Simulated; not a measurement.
# MnBa2TeO6, PBE +U: a self-consistent calculation at fixed positions

Program: an electronic-structure code (development build), plane waves with its own PAW datasets. The cell is strained, with displaced atoms. It was generated, and needn't be a real material. It carries a charge of +2 e.

## Input

Lengths are in Å, energies in eV and positions fractional. Keys for the starting density, mixing and convergence are left out.

```yaml
crystal:
  lattice:
    - [3.042728, 1.729439, 4.85382]
    - [-2.836982, 1.657735, 4.753145]
    - [0.040775, -3.307881, 4.775436]
  atoms:
    - { symbol: Mn, position: [0.010974, 0.967941, 0.983655] }
    - { symbol: Ba, position: [0.297743, 0.272716, 0.206372] }
    - { symbol: Ba, position: [0.752654, 0.758192, 0.760704] }
    - { symbol: Te, position: [0.51012, 0.516256, 0.468887] }
    - { symbol: O, position: [0.724065, 0.736107, 0.296856] }
    - { symbol: O, position: [0.268589, 0.743455, 0.756903] }
    - { symbol: O, position: [0.718473, 0.285954, 0.738764] }
    - { symbol: O, position: [0.736635, 0.275851, 0.23454] }
    - { symbol: O, position: [0.277688, 0.230353, 0.72449] }
    - { symbol: O, position: [0.283529, 0.748233, 0.228279] }
kpoints:
  mp_grid: { grid: [4, 4, 4], shift: [0.5, 0.0, 0.5] }
magnetization:
  spin_polarized: true
scf:
  occupations: { method: fermi_dirac }
hamiltonian:
  pseudopotentials: { kind: paw }
  xc: pbe
  hubbard:
    projectors: all-electron-ortho-atomic
    sites: [{ species: Mn, l: d, u_eff: 3.41 }]
total_charge: 2
basis:
  ecutwfc: 420
```

## Result

- Free energy: -26205.0539 eV per cell, -2620.5054 eV per atom (its zero depends on the PAW datasets)
- Energy extrapolated to zero smearing: -26204.9596 eV per cell
- Valence electrons: 85
- k-points at the start of the run: 32
- Spin: collinear
- Total spin moment of the cell: about 3.1 μB

Electrons near each atom are the smooth valence density's integral over a sphere (radii in Å: Mn 1.40, Ba 1.40, Te 1.40, O 0.95). The spheres may overlap, only waves up to 11 Å⁻¹ are summed, and the values aren't ionic charges. The spin moments are the program's own, from other spheres that don't overlap.

| Atom | Electrons | Spin moment, μB |
|---|---|---|
| Mn 1 | 14.10 | 3.49 |
| Ba 2 | 7.34 | -0.01 |
| Ba 3 | 7.32 | 0.00 |
| Te 4 | 14.88 | 0.02 |
| O 5 | 5.73 | -0.09 |
| O 6 | 5.62 | -0.16 |
| O 7 | 5.58 | -0.24 |
| O 8 | 5.61 | -0.17 |
| O 9 | 5.48 | -0.36 |
| O 10 | 5.63 | -0.09 |

Eigenvalues of the Hubbard occupation matrices (spin up; spin down):

- Mn 1 3d: 0.69 0.91 0.99 0.99 0.99; 0.04 0.07 0.07 0.10 0.15

Long-wave Fourier components of the smooth valence density, as the integral over the cell of the density times exp(-iG·r), in electrons:

| h k l | d, Å | Re | Im |
|---|---|---|---|
| 1 0 0 | 4.878 | -6.74 | 0.24 |
| 1 1 1 | 4.792 | 1.09 | 2.49 |
| 0 0 1 | 4.707 | 1.17 | -0.71 |
| 0 1 0 | 4.699 | -2.68 | 3.97 |
| 1 0 1 | 4.159 | 22.5 | 0.85 |
| 1 1 0 | 4.125 | 22.9 | -0.62 |
| 0 1 1 | 4.103 | 21.6 | 5.23 |
| 2 1 1 | 2.991 | 16.8 | -1.38 |
| 1 -1 0 | 2.938 | 16.8 | -4.95 |
| 1 0 -1 | 2.930 | 16.2 | -6.77 |
| 1 1 2 | 2.904 | 15.3 | 4.12 |
| 1 2 1 | 2.889 | 15.3 | 0.79 |
| 0 1 -1 | 2.869 | 16.0 | -3.23 |
| 2 0 1 | 2.543 | 1.73 | -0.55 |

This state isn't known to be the ground state.
